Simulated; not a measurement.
# O2S2La2Cu2, PBE +U: a self-consistent calculation at fixed positions

Program: an electronic-structure code (development build), plane waves with its own PAW datasets. The cell is a slab in vacuum. It was generated, and needn't be a real material.

## Input

Lengths are in Å, energies in eV and positions fractional. Keys for the starting density, mixing and convergence are left out.

```yaml
crystal:
  lattice:
    - [9.658279, 0.0, 0.0]
    - [0.058267, -4.001757, 0.0]
    - [0.0, 0.0, 20.07800473]
  atoms:
    - { symbol: O, position: [0.834712, 0.198201, 0.57665116] }
    - { symbol: O, position: [0.931162, 0.72991, 0.48709232] }
    - { symbol: S, position: [0.672707, 0.207207, 0.42334884] }
    - { symbol: S, position: [0.293799, 0.734908, 0.45679376] }
    - { symbol: La, position: [0.036234, 0.263212, 0.51211069] }
    - { symbol: La, position: [0.724636, 0.706854, 0.54761807] }
    - { symbol: Cu, position: [0.41633, 0.185968, 0.49599706] }
    - { symbol: Cu, position: [0.346822, 0.725958, 0.57365589] }
  symmetry: { detect: false, time_reversal: true }
kpoints:
  mp_grid: { grid: [2, 5, 1], shift: [0.5, 0.5, 0.0] }
magnetization:
  spin_polarized: true
scf:
  occupations: { method: fermi_dirac }
  lower_state_search: "off"
hamiltonian:
  pseudopotentials: { kind: paw }
  xc: pbe
  hubbard: { projectors: atomic, sites: [{ species: Cu, l: d, u_eff: 5.64 }] }
efield:
  axis: 3
  dipole_correction: true
  amplitude: -0.279
basis:
  ecutwfc: 420
```

## Result

- Free energy: -28693.2976 eV per cell, -3586.6622 eV per atom (its zero depends on the PAW datasets)
- Energy extrapolated to zero smearing: -28693.2150 eV per cell
- Valence electrons: 84
- k-points at the start of the run: 5
- Spin: collinear
- Total spin moment of the cell: about 0.8 μB

Electrons near each atom are the smooth valence density's integral over a sphere (radii in Å: O 0.95, S 1.32, La 1.40, Cu 1.40). The spheres may overlap, only waves up to 11 Å⁻¹ are summed, and the values aren't ionic charges. The spin moments are the program's own, from other spheres that don't overlap.

| Atom | Electrons | Spin moment, μB |
|---|---|---|
| O 1 | 5.65 | 0.01 |
| O 2 | 5.67 | 0.02 |
| S 3 | 4.94 | 0.55 |
| S 4 | 5.19 | 0.03 |
| La 5 | 8.28 | 0.00 |
| La 6 | 8.25 | 0.00 |
| Cu 7 | 18.33 | 0.01 |
| Cu 8 | 18.23 | 0.01 |

Long-wave Fourier components of the smooth valence density, as its integral over the cell times exp(-iG·r), in electrons:

| h k l | d, Å | Re | Im |
|---|---|---|---|
| 0 0 1 | 20.078 | -78.7 | 9.81 |
| 0 0 2 | 10.039 | 64.5 | -17.2 |
| 1 0 0 | 9.657 | -14.4 | -9.75 |
| 1 0 1 | 8.703 | 15.9 | 8.15 |
| 1 0 -1 | 8.703 | 10.6 | 11.0 |
| 1 0 2 | 6.960 | -14.5 | -6.46 |
| 1 0 -2 | 6.960 | -5.84 | -11.5 |
| 0 0 3 | 6.693 | -45.3 | 20.4 |
| 1 0 3 | 5.501 | 10.4 | 4.81 |
| 1 0 -3 | 5.501 | 1.63 | 11.0 |
| 0 0 4 | 5.019 | 25.9 | -18.9 |
| 2 0 0 | 4.829 | -3.29 | 33.3 |
| 2 0 1 | 4.695 | -7.34 | -35.0 |
| 2 0 -1 | 4.695 | 10.5 | -27.7 |

This state isn't known to be the ground state.
